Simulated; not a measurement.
# Cs6Cl18Mn6, a composed functional: a self-consistent calculation at fixed positions

Program: an electronic-structure code (development build), plane waves with its own PAW datasets. The cell is strained, with displaced atoms. It was generated, and needn't be a real material.

## Input

Lengths are in Å, energies in eV and positions fractional. Keys for the starting density, mixing and convergence are left out.

```yaml
crystal:
  lattice:
    - [10.940621, 6.346231, 0.043596]
    - [-3.655629, 6.361396, 0.010334]
    - [0.025151, -4.211505, 9.113104]
  atoms:
    - { symbol: Cs, position: [0.114293, 0.312213, 0.663276] }
    - { symbol: Cs, position: [0.611523, 0.827662, 0.673367] }
    - { symbol: Cs, position: [0.394297, 0.194463, 0.367915] }
    - { symbol: Cs, position: [0.887499, 0.685227, 0.361916] }
    - { symbol: Cl, position: [0.363084, 0.590797, 0.670858] }
    - { symbol: Cl, position: [0.868046, 0.092218, 0.675111] }
    - { symbol: Cl, position: [0.361968, 0.085383, 0.660497] }
    - { symbol: Cl, position: [0.863906, 0.599673, 0.674991] }
    - { symbol: Cl, position: [0.117478, 0.828333, 0.676859] }
    - { symbol: Cl, position: [0.627131, 0.352722, 0.689277] }
    - { symbol: Cl, position: [0.141496, 0.901401, 0.301485] }
    - { symbol: Cl, position: [0.638038, 0.348498, 0.333708] }
    - { symbol: Cl, position: [0.38683, 0.665441, 0.342094] }
    - { symbol: Cl, position: [0.887582, 0.167668, 0.327628] }
    - { symbol: Cl, position: [0.142346, 0.425078, 0.315485] }
    - { symbol: Cl, position: [0.638407, 0.905069, 0.328992] }
    - { symbol: Cs, position: [0.002232, 0.011234, 0.000697] }
    - { symbol: Cs, position: [0.493638, 0.50303, 0.017741] }
    - { symbol: Mn, position: [0.196333, 0.587168, 0.155242] }
    - { symbol: Mn, position: [0.711113, 0.045865, 0.142078] }
    - { symbol: Mn, position: [0.315274, 0.922079, 0.861809] }
    - { symbol: Mn, position: [0.811293, 0.455924, 0.845783] }
    - { symbol: Mn, position: [0.243016, 0.747942, 0.508796] }
    - { symbol: Mn, position: [0.767313, 0.233429, 0.481593] }
    - { symbol: Cl, position: [0.237907, 0.750187, 0.992718] }
    - { symbol: Cl, position: [0.741225, 0.243551, 0.011828] }
    - { symbol: Cl, position: [0.003138, 0.522176, 0.023538] }
    - { symbol: Cl, position: [0.508765, 0.023098, 0.003839] }
    - { symbol: Cl, position: [0.258385, 0.275837, 0.009763] }
    - { symbol: Cl, position: [0.766679, 0.763903, 0.0082] }
kpoints:
  mp_grid: { grid: [2, 3, 2], shift: [0.0, 0.0, 0.5] }
magnetization:
  spin_polarized: false
scf:
  occupations: { method: fermi_dirac }
  lower_state_search: "off"
hamiltonian:
  pseudopotentials: { kind: paw }
  xc: { exchange: { b88: 0.66, rpbe: 0.34 }, correlation: lda }
basis:
  ecutwfc: 420
```

## Result

- Free energy: -77962.7538 eV per cell, -2598.7585 eV per atom (its zero depends on the PAW datasets)
- Energy extrapolated to zero smearing: -77962.1200 eV per cell
- Valence electrons: 270
- k-points at the start of the run: 6
- Spin: not polarised

Electrons near each atom are the smooth valence density's integral over a sphere (radii in Å: Cs 1.40, Cl 1.28, Mn 1.40). The spheres may overlap, only waves up to 11 Å⁻¹ are summed, and the values aren't ionic charges.

| Atom | Electrons |
|---|---|
| Cs 1 | 6.71 |
| Cs 2 | 6.71 |
| Cs 3 | 6.71 |
| Cs 4 | 6.71 |
| Cl 5 | 6.22 |
| Cl 6 | 6.22 |
| Cl 7 | 6.21 |
| Cl 8 | 6.22 |
| Cl 9 | 6.23 |
| Cl 10 | 6.22 |
| Cl 11 | 6.24 |
| Cl 12 | 6.26 |
| Cl 13 | 6.22 |
| Cl 14 | 6.28 |
| Cl 15 | 6.23 |
| Cl 16 | 6.21 |
| Cs 17 | 6.72 |
| Cs 18 | 6.71 |
| Mn 19 | 14.11 |
| Mn 20 | 14.21 |
| Mn 21 | 13.89 |
| Mn 22 | 13.97 |
| Mn 23 | 13.93 |
| Mn 24 | 14.09 |
| Cl 25 | 6.27 |
| Cl 26 | 6.26 |
| Cl 27 | 6.25 |
| Cl 28 | 6.25 |
| Cl 29 | 6.26 |
| Cl 30 | 6.34 |

Long-wave Fourier components of the smooth valence density, as its integral over the cell times exp(-iG·r), in electrons:

| h k l | d, Å | Re | Im |
|---|---|---|---|
| 1 0 0 | 12.342 | 3.60 | 0.24 |
| 0 0 1 | 9.125 | 6.92 | -2.16 |
| 1 0 -1 | 8.251 | -1.20 | 1.76 |
| 0 1 0 | 6.814 | 2.10 | 5.30 |
| 0 1 -1 | 6.801 | 3.94 | 5.49 |
| 1 0 1 | 6.673 | 0.53 | -1.14 |
| 1 1 -1 | 6.185 | -68.9 | 6.51 |
| 2 0 0 | 6.171 | -67.1 | 5.92 |
| 1 -1 0 | 6.171 | -61.1 | 3.21 |
| 1 1 0 | 5.779 | 31.0 | 8.25 |
| 1 -1 1 | 5.752 | 36.3 | 0.87 |
| 2 0 -1 | 5.726 | 28.9 | -6.20 |
| 2 1 -1 | 4.778 | -6.18 | -3.76 |
| 2 -1 0 | 4.761 | -4.59 | 3.12 |

This state isn't known to be the ground state.
